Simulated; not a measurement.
# Ga2N2, PBE0: a self-consistent calculation at fixed positions

Program: an electronic-structure code (development build), plane waves with its own PAW datasets. The cell matches entry 9011658 of the Crystallography Open Database, at 0.986 times its volume per atom.

## Input

Lengths are in Å, energies in eV and positions fractional. Keys for the starting density, mixing and convergence are left out.

```yaml
crystal:
  lattice:
    - [1.587678, 2.749938, 0.0]
    - [-1.587678, 2.749938, 0.0]
    - [0.0, 0.0, 5.165179]
  atoms:
    - { symbol: Ga, position: [0.66667, 0.66666, 0.0] }
    - { symbol: Ga, position: [0.33334, 0.33333, 0.5] }
    - { symbol: "N", position: [0.66667, 0.66666, 0.375] }
    - { symbol: "N", position: [0.33334, 0.33333, 0.875] }
kpoints:
  mp_grid: { grid: [4, 4, 2], shift: [0, 0, 0] }
magnetization:
  spin_polarized: false
scf:
  occupations: { method: gaussian, width: 0.0122 }
hamiltonian:
  pseudopotentials: { kind: paw }
  xc: pbe0
basis:
  ecutwfc: 420
```

## Result

The hybrid ran on the mesh above. Its free energy and density were then corrected to a 7×7×4 mesh, by adding the change that a PBE run showed between the two meshes.

- Free energy: -8337.0407 eV per cell, -2084.2602 eV per atom (its zero depends on the PAW datasets)
- Valence electrons: 36
- k-points at the start of the run: 8
- Spin: not polarised

Electrons near each atom are the smooth valence density's integral over a sphere (radii in Å: Ga 1.40, N 1.02). The spheres may overlap, only waves up to 11 Å⁻¹ are summed, and the values aren't ionic charges.

| Atom | Electrons |
|---|---|
| Ga 1 | 13.02 |
| Ga 2 | 13.02 |
| N 3 | 5.05 |
| N 4 | 5.05 |

Long-wave Fourier components of the smooth valence density, as its integral over the cell times exp(-iG·r), in electrons:

| h k l | d, Å | Re | Im |
|---|---|---|---|
| 1 1 0 | 2.750 | -11.9 | 0.00 |
| 0 1 0 | 2.750 | -11.9 | 0.00 |
| 1 0 0 | 2.750 | -11.9 | 0.00 |
| 0 0 2 | 2.583 | 16.6 | 6.18 |
| 1 1 1 | 2.427 | -3.49 | -10.4 |
| 1 1 -1 | 2.427 | 3.49 | -10.4 |
| 0 1 1 | 2.427 | 3.49 | 10.4 |
| 0 1 -1 | 2.427 | -3.49 | 10.4 |
| 1 0 1 | 2.427 | 3.49 | 10.4 |
| 1 0 -1 | 2.427 | -3.49 | 10.4 |
| 0 1 2 | 1.883 | -6.71 | -1.80 |
| 0 1 -2 | 1.883 | -6.71 | 1.80 |
| 1 0 2 | 1.883 | -6.71 | -1.80 |
| 1 0 -2 | 1.883 | -6.71 | 1.80 |

This state isn't known to be the ground state.
